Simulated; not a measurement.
# Cl6TeK2, BLYP: a self-consistent calculation at fixed positions

Program: an electronic-structure code (development build), plane waves with its own PAW datasets. The cell is a known structure type with other elements put in, then strained and with its atoms displaced. It was generated, and needn't be a real material.

## Input

Lengths are in Å, energies in eV and positions fractional. Keys for the starting density, mixing and convergence are left out.

```yaml
crystal:
  lattice:
    - [-0.050433, 5.177546, 4.988308]
    - [5.232481, -0.171087, 5.108961]
    - [5.086979, 5.152698, -0.025586]
  atoms:
    - { symbol: Cl, position: [0.755368, 0.230129, 0.264833] }
    - { symbol: Cl, position: [0.260723, 0.75616, 0.231057] }
    - { symbol: Cl, position: [0.266344, 0.758098, 0.720382] }
    - { symbol: Cl, position: [0.744767, 0.266462, 0.737881] }
    - { symbol: Cl, position: [0.248801, 0.221672, 0.769318] }
    - { symbol: Cl, position: [0.763602, 0.751495, 0.241672] }
    - { symbol: Te, position: [0.002712, 0.012275, 0.011013] }
    - { symbol: K, position: [0.230809, 0.258129, 0.246637] }
    - { symbol: K, position: [0.751808, 0.744685, 0.754197] }
kpoints:
  mp_grid: { grid: [3, 3, 3], shift: [0.5, 0.5, 0.0] }
magnetization:
  spin_polarized: false
scf:
  occupations: { method: cold, width: 0.0481 }
  lower_state_search: "off"
hamiltonian:
  pseudopotentials: { kind: paw }
  xc: blyp
basis:
  ecutwfc: 420
```

## Result

- Free energy: -16602.2976 eV per cell, -1844.6997 eV per atom (its zero depends on the PAW datasets)
- Energy extrapolated to zero smearing: -16602.2976 eV per cell
- Valence electrons: 76
- k-points at the start of the run: 14
- Spin: not polarised

Electrons near each atom are the smooth valence density's integral over a sphere (radii in Å: Cl 1.28, Te 1.40, K 1.40). The spheres may overlap, only waves up to 11 Å⁻¹ are summed, and the values aren't ionic charges.

| Atom | Electrons |
|---|---|
| Cl 1 | 6.20 |
| Cl 2 | 6.18 |
| Cl 3 | 6.15 |
| Cl 4 | 6.15 |
| Cl 5 | 6.28 |
| Cl 6 | 6.21 |
| Te 7 | 13.92 |
| K 8 | 7.77 |
| K 9 | 7.77 |

Long-wave Fourier components of the smooth valence density, as its integral over the cell times exp(-iG·r), in electrons:

| h k l | d, Å | Re | Im |
|---|---|---|---|
| 0 1 0 | 6.130 | 14.6 | -0.72 |
| 1 0 0 | 5.940 | 13.8 | -0.12 |
| 0 0 1 | 5.907 | 13.2 | -0.88 |
| 1 1 1 | 5.869 | 12.9 | -1.87 |
| 1 0 1 | 5.246 | 9.92 | -3.81 |
| 0 1 1 | 5.182 | 9.80 | -1.78 |
| 1 1 0 | 5.059 | 9.83 | -3.66 |
| 1 -1 0 | 3.757 | 13.4 | 0.77 |
| 0 1 -1 | 3.694 | 13.5 | 0.21 |
| 1 2 1 | 3.652 | 13.2 | -3.97 |
| 1 1 2 | 3.620 | 13.1 | -3.66 |
| 2 1 1 | 3.592 | 13.0 | -0.89 |
| 1 0 -1 | 3.588 | 13.4 | 1.26 |
| 1 -1 1 | 3.213 | 14.1 | -0.23 |

This state isn't known to be the ground state.
